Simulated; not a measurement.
# Ag4Y2, r2SCAN: a self-consistent calculation at fixed positions

Program: an electronic-structure code (development build), plane waves with its own PAW datasets. The cell is a known structure type with other elements put in, then strained and with its atoms displaced. It was generated, and needn't be a real material.

## Input

Lengths are in Å, energies in eV and positions fractional. Keys for the starting density, mixing and convergence are left out.

```yaml
crystal:
  lattice:
    - [4.238658, -0.008441, 0.005628]
    - [2.134597, -7.59197, 0.014233]
    - [-0.005504, 0.006174, -4.141432]
  atoms:
    - { symbol: Ag, position: [0.460356, 0.134774, 0.736239] }
    - { symbol: Ag, position: [0.582088, 0.842742, 0.265548] }
    - { symbol: "Y", position: [0.081838, 0.791189, 0.764292] }
    - { symbol: "Y", position: [0.892566, 0.195375, 0.220826] }
    - { symbol: Ag, position: [0.756838, 0.498588, 0.738206] }
    - { symbol: Ag, position: [0.262988, 0.488744, 0.255607] }
kpoints:
  mp_grid: { grid: [5, 3, 4], shift: [0.0, 0.5, 0.0] }
magnetization:
  spin_polarized: false
scf:
  occupations: { method: fermi_dirac }
  lower_state_search: "off"
hamiltonian:
  pseudopotentials: { kind: paw }
  xc: r2scan
basis:
  ecutwfc: 500
```

## Result

- Free energy: -38135.9033 eV per cell, -6355.9839 eV per atom (its zero depends on the PAW datasets)
- Energy extrapolated to zero smearing: -38135.8361 eV per cell
- Valence electrons: 98
- k-points at the start of the run: 31
- Spin: not polarised

Electrons near each atom are the smooth valence density's integral over a sphere (radii in Å: Ag 1.40, Y 1.40). The spheres may overlap, only waves up to 11 Å⁻¹ are summed, and the values aren't ionic charges.

| Atom | Electrons |
|---|---|
| Ag 1 | 18.14 |
| Ag 2 | 18.13 |
| Y 3 | 8.81 |
| Y 4 | 8.80 |
| Ag 5 | 18.08 |
| Ag 6 | 18.08 |

Long-wave Fourier components of the smooth valence density, as the integral over the cell of the density times exp(-iG·r), in electrons:

| h k l | d, Å | Re | Im |
|---|---|---|---|
| 0 1 0 | 7.588 | -8.25 | 0.35 |
| 0 0 1 | 4.141 | -2.54 | 0.08 |
| 1 1 0 | 4.087 | -15.4 | 3.01 |
| 1 0 0 | 4.078 | -16.8 | 4.72 |
| 0 2 0 | 3.794 | 10.7 | 0.34 |
| 0 1 -1 | 3.640 | -9.30 | -1.86 |
| 0 1 1 | 3.631 | 10.3 | 0.39 |
| 1 2 0 | 3.255 | -6.06 | -0.67 |
| 1 -1 0 | 3.243 | -8.91 | 1.21 |
| 1 1 -1 | 2.914 | -2.96 | 0.75 |
| 1 0 -1 | 2.908 | 13.2 | -1.26 |
| 1 1 1 | 2.904 | 9.03 | -0.20 |
| 1 0 1 | 2.903 | -6.86 | 0.33 |
| 0 2 -1 | 2.802 | -20.7 | -3.30 |

This state isn't known to be the ground state.
